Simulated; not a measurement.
# Ta2S4, r2SCAN: a self-consistent calculation at fixed positions

Program: an electronic-structure code (development build), plane waves with its own PAW datasets. The cell is a known structure type with other elements put in, at an estimated volume, with no exact symmetry. It was generated, and needn't be a real material.

## Input

Lengths are in Å, energies in eV and positions fractional. Keys for the starting density, mixing and convergence are left out.

```yaml
crystal:
  lattice:
    - [3.13386686, 0.05071266, 0.10461388]
    - [-1.52301401, 2.73325991, -0.0646316]
    - [0.3818701, -0.05194843, 12.57942742]
  atoms:
    - { symbol: Ta, position: [0.010515, 0.997914, 0.250142] }
    - { symbol: Ta, position: [0.980283, 0.003589, 0.749536] }
    - { symbol: S, position: [0.332951, 0.666047, 0.116303] }
    - { symbol: S, position: [0.653304, 0.324637, 0.623184] }
    - { symbol: S, position: [0.334825, 0.670164, 0.381382] }
    - { symbol: S, position: [0.660564, 0.342456, 0.878229] }
kpoints:
  mp_grid: { grid: [6, 6, 2], shift: [0.5, 0.5, 0.0] }
magnetization:
  spin_polarized: false
scf:
  occupations: { method: methfessel_paxton, width: 0.0774 }
  lower_state_search: "off"
hamiltonian:
  pseudopotentials: { kind: paw }
  xc: r2scan
basis:
  ecutwfc: 500
```

## Result

- Free energy: -23518.1401 eV per cell, -3919.6900 eV per atom (its zero depends on the PAW datasets)
- Energy extrapolated to zero smearing: -23518.1398 eV per cell
- Valence electrons: 50
- k-points at the start of the run: 36
- Spin: not polarised

Electrons near each atom are the smooth valence density's integral over a sphere (radii in Å: Ta 1.40, S 1.32). The spheres may overlap, only waves up to 11 Å⁻¹ are summed, and the values aren't ionic charges.

| Atom | Electrons |
|---|---|
| Ta 1 | 11.45 |
| Ta 2 | 11.58 |
| S 3 | 5.49 |
| S 4 | 5.58 |
| S 5 | 5.51 |
| S 6 | 5.56 |

Long-wave Fourier components of the smooth valence density, as the integral over the cell of the density times exp(-iG·r), in electrons:

| h k l | d, Å | Re | Im |
|---|---|---|---|
| 0 0 1 | 12.559 | 0.04 | 0.26 |
| 0 0 2 | 6.280 | -20.4 | -0.03 |
| 0 0 3 | 4.186 | 0.31 | -0.49 |
| 0 0 4 | 3.140 | 2.58 | -0.01 |
| 1 0 0 | 2.760 | 7.03 | 0.22 |
| 0 1 0 | 2.757 | 7.37 | -0.05 |
| 1 0 1 | 2.725 | -6.25 | -0.20 |
| 0 1 -1 | 2.699 | -5.62 | 0.14 |
| 0 1 1 | 2.688 | 5.13 | 0.01 |
| 1 -1 0 | 2.684 | 7.28 | 0.23 |
| 1 0 -1 | 2.667 | 6.06 | 0.24 |
| 1 -1 1 | 2.657 | 3.84 | 0.06 |
| 1 -1 -1 | 2.593 | -3.49 | -0.11 |
| 1 0 2 | 2.575 | -11.0 | -0.49 |

This state isn't known to be the ground state.
